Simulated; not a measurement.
# Sc4P2S2, r2SCAN: a self-consistent calculation at fixed positions

Program: an electronic-structure code (development build), plane waves with its own PAW datasets. The cell is a known structure type with other elements put in, then strained and with its atoms displaced. It was generated, and needn't be a real material.

## Input

Lengths are in Å, energies in eV and positions fractional. Keys for the starting density, mixing and convergence are left out.

```yaml
crystal:
  lattice:
    - [1.945032, 3.218668, -0.01085]
    - [-1.794091, 3.131522, -0.069314]
    - [0.20848, -0.165041, 12.61081]
  atoms:
    - { symbol: Sc, position: [0.349488, 0.356431, 0.088265] }
    - { symbol: Sc, position: [0.612532, 0.672151, 0.605654] }
    - { symbol: Sc, position: [0.345352, 0.317504, 0.405667] }
    - { symbol: Sc, position: [0.691014, 0.641574, 0.904705] }
    - { symbol: P, position: [0.058316, 0.968187, 0.985557] }
    - { symbol: P, position: [0.051406, 0.921979, 0.502516] }
    - { symbol: S, position: [0.73175, 0.600159, 0.238776] }
    - { symbol: S, position: [0.315278, 0.337013, 0.741811] }
kpoints:
  mp_grid: { grid: [6, 6, 2], shift: [0.5, 0.5, 0.0] }
magnetization:
  spin_polarized: false
scf:
  occupations: { method: fermi_dirac }
  lower_state_search: "off"
hamiltonian:
  pseudopotentials: { kind: paw }
  xc: r2scan
basis:
  ecutwfc: 500
```

## Result

- Free energy: -11904.6184 eV per cell, -1488.0773 eV per atom (its zero depends on the PAW datasets)
- Energy extrapolated to zero smearing: -11904.5612 eV per cell
- Valence electrons: 66
- k-points at the start of the run: 36
- Spin: not polarised

Electrons near each atom are the smooth valence density's integral over a sphere (radii in Å: Sc 1.40, P 1.39, S 1.32). The spheres may overlap, only waves up to 11 Å⁻¹ are summed, and the values aren't ionic charges.

| Atom | Electrons |
|---|---|
| Sc 1 | 9.70 |
| Sc 2 | 9.74 |
| Sc 3 | 9.72 |
| Sc 4 | 9.86 |
| P 5 | 5.23 |
| P 6 | 5.17 |
| S 7 | 5.29 |
| S 8 | 5.36 |

Long-wave Fourier components of the smooth valence density, as its integral over the cell times exp(-iG·r), in electrons:

| h k l | d, Å | Re | Im |
|---|---|---|---|
| 0 0 1 | 12.603 | 0.73 | 1.50 |
| 0 0 2 | 6.301 | 11.4 | -0.72 |
| 0 0 3 | 4.201 | 2.05 | 0.33 |
| 1 0 0 | 3.287 | -12.7 | -1.74 |
| 1 0 1 | 3.193 | -4.44 | 1.00 |
| 1 1 0 | 3.172 | -8.82 | -0.36 |
| 1 0 -1 | 3.169 | 8.06 | 2.95 |
| 0 1 0 | 3.153 | -13.9 | 0.47 |
| 0 0 4 | 3.151 | -9.29 | 2.87 |
| 1 1 -1 | 3.095 | -8.97 | -0.04 |
| 0 1 -1 | 3.089 | 6.19 | -0.54 |
| 1 1 1 | 3.056 | 8.34 | 0.19 |
| 0 1 1 | 3.030 | -10.3 | 0.31 |
| 1 0 2 | 2.933 | -1.33 | 0.38 |

This state isn't known to be the ground state.
